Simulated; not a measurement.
# Cs2Cr2Br6, a composed functional: a self-consistent calculation at fixed positions

Program: an electronic-structure code (development build), plane waves with its own PAW datasets. The cell is a known structure type with other elements put in, at an estimated volume. It was generated, and needn't be a real material.

## Input

Lengths are in Å, energies in eV and positions fractional. Keys for the starting density, mixing and convergence are left out.

```yaml
crystal:
  lattice:
    - [3.719385, 6.442164, 0.0]
    - [-3.719385, 6.442164, 0.0]
    - [0.0, 0.0, 6.380776]
  atoms:
    - { symbol: Cs, position: [0.3333, 0.3334, 0.75] }
    - { symbol: Cs, position: [0.6666, 0.6667, 0.25] }
    - { symbol: Cr, position: [0.0, 0.0, 0.0014] }
    - { symbol: Cr, position: [0.0, 0.0, 0.5014] }
    - { symbol: Br, position: [0.1572, 0.6856, 0.2772] }
    - { symbol: Br, position: [0.3144, 0.8428, 0.7772] }
    - { symbol: Br, position: [0.1572, 0.1572, 0.2772] }
    - { symbol: Br, position: [0.8428, 0.3144, 0.7772] }
    - { symbol: Br, position: [0.6856, 0.1572, 0.2772] }
    - { symbol: Br, position: [0.8428, 0.8428, 0.7772] }
kpoints:
  mp_grid: { grid: [2, 2, 2], shift: [0, 0, 0] }
magnetization:
  spin_polarized: false
scf:
  occupations: { method: fermi_dirac }
hamiltonian:
  pseudopotentials: { kind: paw }
  xc:
    exchange: pbe
    correlation: pbe
    exx: { coeff: 0.374, omega: 0.334 }
basis:
  ecutwfc: 420
```

## Result

The hybrid ran on the mesh above. Its free energy and density were then corrected to a 3×3×3 mesh, by adding the change that a PBE run showed between the two meshes.

- Free energy: -34833.7122 eV per cell, -3483.3712 eV per atom (its zero depends on the PAW datasets)
- Valence electrons: 88
- k-points at the start of the run: 6
- Spin: not polarised

Electrons near each atom are the smooth valence density's integral over a sphere (radii in Å: Cs 1.40, Cr 1.40, Br 1.40). The spheres may overlap, only waves up to 11 Å⁻¹ are summed, and the values aren't ionic charges.

| Atom | Electrons |
|---|---|
| Cs 1 | 6.68 |
| Cs 2 | 6.68 |
| Cr 3 | 13.14 |
| Cr 4 | 13.14 |
| Br 5 | 6.19 |
| Br 6 | 6.19 |
| Br 7 | 6.19 |
| Br 8 | 6.19 |
| Br 9 | 6.19 |
| Br 10 | 6.19 |

Long-wave Fourier components of the smooth valence density, as the integral over the cell of the density times exp(-iG·r), in electrons:

| h k l | d, Å | Re | Im |
|---|---|---|---|
| 1 1 0 | 6.442 | 26.6 | 0.00 |
| 0 1 0 | 6.442 | 26.6 | 0.00 |
| 1 0 0 | 6.442 | 26.6 | 0.00 |
| 1 1 1 | 4.533 | -2.10 | -1.25 |
| 1 1 -1 | 4.533 | 2.10 | -1.25 |
| 0 1 1 | 4.533 | 2.10 | 1.25 |
| 0 1 -1 | 4.533 | -2.10 | 1.25 |
| 1 0 1 | 4.533 | 2.10 | 1.25 |
| 1 0 -1 | 4.533 | -2.10 | 1.25 |
| 1 2 0 | 3.719 | 21.6 | 0.00 |
| 2 1 0 | 3.719 | 21.6 | 0.00 |
| 1 -1 0 | 3.719 | 21.6 | 0.01 |
| 2 2 0 | 3.221 | 6.40 | 0.00 |
| 0 2 0 | 3.221 | 6.41 | 0.00 |

This state isn't known to be the ground state. Spin polarisation was switched off, and a magnetic state may lie much lower.
